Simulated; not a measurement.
# Zr2Te2Ge2, PBE: a self-consistent calculation at fixed positions

Program: an electronic-structure code (development build), plane waves with its own PAW datasets. The cell matches entry 1538437 of the Crystallography Open Database, at 1.035 times its volume per atom.

## Input

Lengths are in Å, energies in eV and positions fractional. Keys for the starting density, mixing and convergence are left out.

```yaml
crystal:
  lattice:
    - [3.874477, 0.0, 0.0]
    - [0.0, 3.874477, 0.0]
    - [0.0, 0.0, 8.699869]
  atoms:
    - { symbol: Zr, position: [0.0, 0.5, 0.244] }
    - { symbol: Zr, position: [0.5, 0.0, 0.756] }
    - { symbol: Te, position: [0.0, 0.5, 0.623] }
    - { symbol: Te, position: [0.5, 0.0, 0.377] }
    - { symbol: Ge, position: [0.0, 0.0, 0.0] }
    - { symbol: Ge, position: [0.5, 0.5, 0.0] }
kpoints:
  mp_grid: { grid: [5, 5, 2], shift: [0.0, 0.0, 0.0] }
magnetization:
  spin_polarized: false
scf:
  occupations: { method: fermi_dirac }
  lower_state_search: "off"
hamiltonian:
  pseudopotentials: { kind: paw }
  xc: pbe
basis:
  ecutwfc: 420
```

## Result

- Free energy: -30922.3019 eV per cell, -5153.7170 eV per atom (its zero depends on the PAW datasets)
- Energy extrapolated to zero smearing: -30922.2641 eV per cell
- Valence electrons: 84
- k-points at the start of the run: 12
- Spin: not polarised

Electrons near each atom are the smooth valence density's integral over a sphere (radii in Å: Zr 1.40, Te 1.40, Ge 1.40). The spheres may overlap, only waves up to 11 Å⁻¹ are summed, and the values aren't ionic charges.

| Atom | Electrons |
|---|---|
| Zr 1 | 10.03 |
| Zr 2 | 10.03 |
| Te 3 | 14.24 |
| Te 4 | 14.24 |
| Ge 5 | 13.04 |
| Ge 6 | 13.04 |

Long-wave Fourier components of the smooth valence density, as its integral over the cell times exp(-iG·r), in electrons:

| h k l | d, Å | Re | Im |
|---|---|---|---|
| 0 0 1 | 8.700 | 6.12 | 0.00 |
| 0 0 2 | 4.350 | 7.10 | 0.00 |
| 0 1 1 | 3.539 | 0.00 | -0.95 |
| 0 1 -1 | 3.539 | 0.00 | 0.95 |
| 1 0 1 | 3.539 | 0.00 | 0.95 |
| 1 0 -1 | 3.539 | 0.00 | -0.95 |
| 0 0 3 | 2.900 | 29.9 | 0.00 |
| 0 1 2 | 2.893 | 0.00 | 19.1 |
| 0 1 -2 | 2.893 | 0.00 | -19.1 |
| 1 0 2 | 2.893 | 0.00 | -19.1 |
| 1 0 -2 | 2.893 | 0.00 | 19.1 |
| 1 1 0 | 2.740 | -9.43 | 0.00 |
| 1 -1 0 | 2.740 | -9.43 | 0.00 |
| 1 1 1 | 2.613 | 29.2 | 0.00 |

This state isn't known to be the ground state.
